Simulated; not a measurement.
# Bi4As6Cl2, r2SCAN: a self-consistent calculation at fixed positions

Program: an electronic-structure code (development build), plane waves with its own PAW datasets. The cell is a known structure type with other elements put in, at an estimated volume. It was generated, and needn't be a real material.

## Input

Lengths are in Å, energies in eV and positions fractional. Keys for the starting density, mixing and convergence are left out.

```yaml
crystal:
  lattice:
    - [4.177019, 4.742626, 0.0]
    - [4.177019, -4.742626, 0.0]
    - [1.577871, 0.0, -7.896482]
  atoms:
    - { symbol: Bi, position: [0.153, 0.847, 0.0] }
    - { symbol: Bi, position: [0.847, 0.153, 0.5] }
    - { symbol: Bi, position: [0.644, 0.36, 0.914] }
    - { symbol: Bi, position: [0.36, 0.644, 0.414] }
    - { symbol: As, position: [0.168, 0.074, 0.683] }
    - { symbol: As, position: [0.074, 0.168, 0.183] }
    - { symbol: As, position: [0.032, 0.452, 0.961] }
    - { symbol: As, position: [0.452, 0.032, 0.461] }
    - { symbol: As, position: [0.417, 0.323, 0.243] }
    - { symbol: As, position: [0.323, 0.417, 0.743] }
    - { symbol: Cl, position: [0.623, 0.883, 0.96] }
    - { symbol: Cl, position: [0.883, 0.623, 0.46] }
kpoints:
  mp_grid: { grid: [3, 3, 3], shift: [0.0, 0.0, 0.0] }
magnetization:
  spin_polarized: false
scf:
  occupations: { method: fermi_dirac }
  lower_state_search: "off"
hamiltonian:
  pseudopotentials: { kind: paw }
  xc: r2scan
basis:
  ecutwfc: 500
```

## Result

- Free energy: -80995.4986 eV per cell, -6749.6249 eV per atom (its zero depends on the PAW datasets)
- Energy extrapolated to zero smearing: -80995.4026 eV per cell
- Valence electrons: 164
- k-points at the start of the run: 10
- Spin: not polarised

Electrons near each atom are the smooth valence density's integral over a sphere (radii in Å: Bi 1.40, As 1.40, Cl 1.28). The spheres may overlap, only waves up to 11 Å⁻¹ are summed, and the values aren't ionic charges.

| Atom | Electrons |
|---|---|
| Bi 1 | 12.86 |
| Bi 2 | 12.86 |
| Bi 3 | 12.89 |
| Bi 4 | 12.89 |
| As 5 | 14.19 |
| As 6 | 14.19 |
| As 7 | 14.35 |
| As 8 | 14.35 |
| As 9 | 14.21 |
| As 10 | 14.21 |
| Cl 11 | 6.16 |
| Cl 12 | 6.16 |

Long-wave Fourier components of the smooth valence density, as its integral over the cell times exp(-iG·r), in electrons:

| h k l | d, Å | Re | Im |
|---|---|---|---|
| 0 1 0 | 6.200 | 0.12 | -34.6 |
| 1 0 0 | 6.200 | 0.12 | -34.6 |
| 0 1 1 | 5.271 | -18.6 | -5.10 |
| 1 0 1 | 5.271 | 18.6 | 5.10 |
| 1 -1 0 | 4.743 | 6.46 | 0.00 |
| 0 1 -1 | 4.559 | -17.2 | 4.39 |
| 1 0 -1 | 4.559 | 17.2 | -4.39 |
| 1 1 0 | 4.096 | 7.41 | -2.53 |
| 1 -1 1 | 4.066 | 3.95 | -11.0 |
| 1 -1 -1 | 4.066 | -3.95 | -11.0 |
| 0 0 2 | 3.948 | 19.5 | 13.7 |
| 0 1 2 | 3.579 | -2.98 | 5.31 |
| 1 0 2 | 3.579 | -2.98 | 5.31 |
| 1 1 2 | 3.170 | -12.3 | -8.03 |

This state isn't known to be the ground state.
